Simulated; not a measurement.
# ClSm, PBE: a self-consistent calculation at fixed positions

Program: an electronic-structure code (development build), plane waves with its own PAW datasets. The cell is a known structure type with other elements put in, then strained and with its atoms displaced. It was generated, and needn't be a real material.

## Input

Lengths are in Å, energies in eV and positions fractional. Keys for the starting density, mixing and convergence are left out.

```yaml
crystal:
  lattice:
    - [3.87424, -0.090838, 0.061387]
    - [-0.090838, 3.774257, -0.04071]
    - [0.061387, -0.04071, 3.796426]
  atoms:
    - { symbol: Cl, position: [0.575712, 0.458183, 0.506416] }
    - { symbol: Sm, position: [0.90079, 0.004445, 0.995574] }
kpoints:
  mp_grid: { grid: [5, 5, 5], shift: [0.0, 0.5, 0.0] }
magnetization:
  spin_polarized: false
scf:
  occupations: { method: fermi_dirac }
  lower_state_search: "off"
hamiltonian:
  pseudopotentials: { kind: paw }
  xc: pbe
basis:
  ecutwfc: 420
```

## Result

- Free energy: -9321.7885 eV per cell, -4660.8942 eV per atom (its zero depends on the PAW datasets)
- Energy extrapolated to zero smearing: -9321.3671 eV per cell
- Valence electrons: 23
- k-points at the start of the run: 63
- Spin: not polarised

Electrons near each atom are the smooth valence density's integral over a sphere (radii in Å: Cl 1.28, Sm 1.40). The spheres may overlap, only waves up to 11 Å⁻¹ are summed, and the values aren't ionic charges.

| Atom | Electrons |
|---|---|
| Cl 1 | 6.23 |
| Sm 2 | 13.76 |

Long-wave Fourier components of the smooth valence density, as its integral over the cell times exp(-iG·r), in electrons:

| h k l | d, Å | Re | Im |
|---|---|---|---|
| 1 0 0 | 3.869 | 4.55 | 8.43 |
| 0 0 1 | 3.794 | 6.06 | 0.47 |
| 0 1 0 | 3.771 | 6.17 | -1.47 |
| 1 -1 0 | 2.766 | 8.64 | 2.80 |
| 1 0 1 | 2.752 | 9.02 | 3.34 |
| 0 1 -1 | 2.702 | 10.7 | 0.45 |
| 1 0 -1 | 2.668 | 9.05 | 3.11 |
| 0 1 1 | 2.648 | 10.5 | 0.63 |
| 1 1 0 | 2.639 | 9.13 | 3.69 |
| 1 -1 1 | 2.276 | 3.47 | 5.40 |
| 1 -1 -1 | 2.197 | 3.46 | 4.67 |
| 1 1 1 | 2.174 | 3.06 | 3.88 |
| 1 1 -1 | 2.159 | 3.20 | 3.44 |
| 2 0 0 | 1.935 | 2.27 | 3.73 |

This state isn't known to be the ground state.
